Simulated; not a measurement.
# Ba2O6MnW, PBE +U: a self-consistent calculation at fixed positions

Program: an electronic-structure code (development build), plane waves with its own PAW datasets. The cell matches entry 1528638 of the Crystallography Open Database, at 0.988 times its volume per atom.

## Input

Lengths are in Å, energies in eV and positions fractional. Keys for the starting density, mixing and convergence are left out.

```yaml
crystal:
  lattice:
    - [0.0, 4.080191, 4.080191]
    - [4.080191, 0.0, 4.080191]
    - [4.080191, 4.080191, 0.0]
  atoms:
    - { symbol: Ba, position: [0.25, 0.25, 0.25] }
    - { symbol: Ba, position: [0.75, 0.75, 0.75] }
    - { symbol: O, position: [0.75, 0.25, 0.25] }
    - { symbol: O, position: [0.25, 0.75, 0.25] }
    - { symbol: O, position: [0.25, 0.75, 0.75] }
    - { symbol: O, position: [0.75, 0.25, 0.75] }
    - { symbol: O, position: [0.25, 0.25, 0.75] }
    - { symbol: O, position: [0.75, 0.75, 0.25] }
    - { symbol: Mn, position: [0.0, 0.0, 0.0], spin: 4.5 }
    - { symbol: W, position: [0.5, 0.5, 0.5], spin: 1.0 }
kpoints:
  mp_grid: { grid: [4, 4, 4], shift: [0.0, 0.0, 0.0] }
magnetization:
  spin_polarized: true
scf:
  occupations: { method: cold, width: 0.0776 }
hamiltonian:
  pseudopotentials: { kind: paw }
  xc: pbe
  hubbard:
    projectors: all-electron-ortho-atomic
    sites:
      - { species: Mn, l: d, u: 7.62, j: 0.66 }
      - { species: W, l: d, u: 2.49, j: 0.65 }
    double_counting: amf
basis:
  ecutwfc: 420
```

## Result

- Free energy: -29601.6819 eV per cell, -2960.1682 eV per atom (its zero depends on the PAW datasets)
- Energy extrapolated to zero smearing: -29601.6819 eV per cell
- Valence electrons: 85
- k-points at the start of the run: 36 (the crystal's symmetry wasn't imposed)
- Spin: collinear
- Total spin moment of the cell: about 1.0 μB

Electrons near each atom are the smooth valence density's integral over a sphere (radii in Å: Ba 1.40, O 0.95, Mn 1.40, W 1.40). The spheres may overlap, only waves up to 11 Å⁻¹ are summed, and the values aren't ionic charges. The spin moments are the program's own, from other spheres that don't overlap.

| Atom | Electrons | Spin moment, μB |
|---|---|---|
| Ba 1 | 7.40 | 0.00 |
| Ba 2 | 7.40 | 0.00 |
| O 3 | 5.69 | 0.01 |
| O 4 | 5.69 | 0.01 |
| O 5 | 5.69 | 0.01 |
| O 6 | 5.69 | 0.01 |
| O 7 | 5.69 | 0.01 |
| O 8 | 5.69 | 0.01 |
| Mn 9 | 14.79 | 0.77 |
| W 10 | 12.64 | 0.02 |

Long-wave Fourier components of the smooth valence density, as the integral over the cell of the density times exp(-iG·r), in electrons:

| h k l | d, Å | Re | Im |
|---|---|---|---|
| 0 0 1 | 4.711 | 2.34 | 0.00 |
| 0 1 0 | 4.711 | 2.35 | 0.00 |
| 1 0 0 | 4.711 | 2.34 | 0.00 |
| 1 1 1 | 4.711 | 2.34 | 0.00 |
| 0 1 1 | 4.080 | 20.9 | 0.00 |
| 1 0 1 | 4.080 | 20.9 | 0.00 |
| 1 1 0 | 4.080 | 20.9 | 0.00 |
| 0 1 -1 | 2.885 | 14.5 | 0.00 |
| 1 0 -1 | 2.885 | 14.4 | 0.00 |
| 1 1 2 | 2.885 | 14.4 | 0.00 |
| 1 2 1 | 2.885 | 14.5 | 0.00 |
| 1 -1 0 | 2.885 | 14.5 | 0.00 |
| 2 1 1 | 2.885 | 14.4 | 0.00 |
| 0 1 2 | 2.460 | 3.53 | 0.00 |

This state isn't known to be the ground state.
